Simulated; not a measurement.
# Cs3Cl9Mn3, PBE: a self-consistent calculation at fixed positions

Program: an electronic-structure code (development build), plane waves with its own PAW datasets. The cell is a slab in vacuum. It was generated, and needn't be a real material.

## Input

Lengths are in Å, energies in eV and positions fractional. Keys for the starting density, mixing and convergence are left out.

```yaml
crystal:
  lattice:
    - [12.755369, 0.0, 0.0]
    - [2.305076, 9.941735, 0.0]
    - [0.0, 0.0, 13.580158]
  atoms:
    - { symbol: Cs, position: [0.884639, 0.555535, 0.178405] }
    - { symbol: Cs, position: [0.556768, 0.275936, 0.118523] }
    - { symbol: Cl, position: [0.604518, 0.639718, 0.068226] }
    - { symbol: Cl, position: [0.348865, 0.586813, 0.202016] }
    - { symbol: Cl, position: [0.115337, 0.61508, 0.076934] }
    - { symbol: Cl, position: [0.855515, 0.157015, 0.264959] }
    - { symbol: Cl, position: [0.343458, 0.221207, 0.232987] }
    - { symbol: Cl, position: [0.092549, 0.278943, 0.124717] }
    - { symbol: Cs, position: [0.990046, 0.975735, 0.002605] }
    - { symbol: Mn, position: [0.29155, 0.125657, 0.046979] }
    - { symbol: Mn, position: [0.181762, 0.747811, 0.233972] }
    - { symbol: Mn, position: [0.24789, 0.41754, 0.14631] }
    - { symbol: Cl, position: [0.022192, 0.8595, 0.254268] }
    - { symbol: Cl, position: [0.707663, 0.97885, 0.161699] }
    - { symbol: Cl, position: [0.216069, 0.934508, 0.160238] }
kpoints:
  mp_grid: { grid: [2, 2, 1], shift: [0.0, 0.5, 0.0] }
magnetization:
  spin_polarized: false
scf:
  occupations: { method: fermi_dirac }
  lower_state_search: "off"
hamiltonian:
  pseudopotentials: { kind: paw }
  xc: pbe
basis:
  ecutwfc: 420
```

## Result

- Free energy: -38427.6621 eV per cell, -2561.8441 eV per atom (its zero depends on the PAW datasets)
- Energy extrapolated to zero smearing: -38426.9606 eV per cell
- Valence electrons: 135
- k-points at the start of the run: 2
- Spin: not polarised

Electrons near each atom are the smooth valence density's integral over a sphere (radii in Å: Cs 1.40, Cl 1.28, Mn 1.40). The spheres may overlap, only waves up to 11 Å⁻¹ are summed, and the values aren't ionic charges.

| Atom | Electrons |
|---|---|
| Cs 1 | 6.67 |
| Cs 2 | 6.68 |
| Cl 3 | 6.08 |
| Cl 4 | 6.16 |
| Cl 5 | 6.15 |
| Cl 6 | 6.04 |
| Cl 7 | 6.13 |
| Cl 8 | 6.10 |
| Cs 9 | 6.66 |
| Mn 10 | 13.68 |
| Mn 11 | 14.34 |
| Mn 12 | 13.95 |
| Cl 13 | 6.24 |
| Cl 14 | 6.07 |
| Cl 15 | 6.18 |

Long-wave Fourier components of the smooth valence density, as its integral over the cell times exp(-iG·r), in electrons:

| h k l | d, Å | Re | Im |
|---|---|---|---|
| 0 0 1 | 13.580 | 68.5 | -93.4 |
| 1 0 0 | 12.426 | 17.0 | -43.5 |
| 0 1 0 | 9.942 | 2.19 | -3.73 |
| 1 0 1 | 9.167 | -27.6 | -36.1 |
| 1 0 -1 | 9.167 | 33.8 | -11.3 |
| 1 1 0 | 8.792 | 4.99 | 21.4 |
| 0 1 1 | 8.022 | 2.37 | -4.43 |
| 0 1 -1 | 8.022 | -0.88 | -13.0 |
| 1 1 1 | 7.380 | 11.1 | -4.48 |
| 1 1 -1 | 7.380 | -31.9 | 12.3 |
| 1 -1 0 | 7.027 | 10.0 | -8.53 |
| 0 0 2 | 6.790 | -23.7 | -67.0 |
| 1 -1 1 | 6.241 | 12.9 | -3.12 |
| 1 -1 -1 | 6.241 | 17.0 | -8.94 |

This state isn't known to be the ground state.
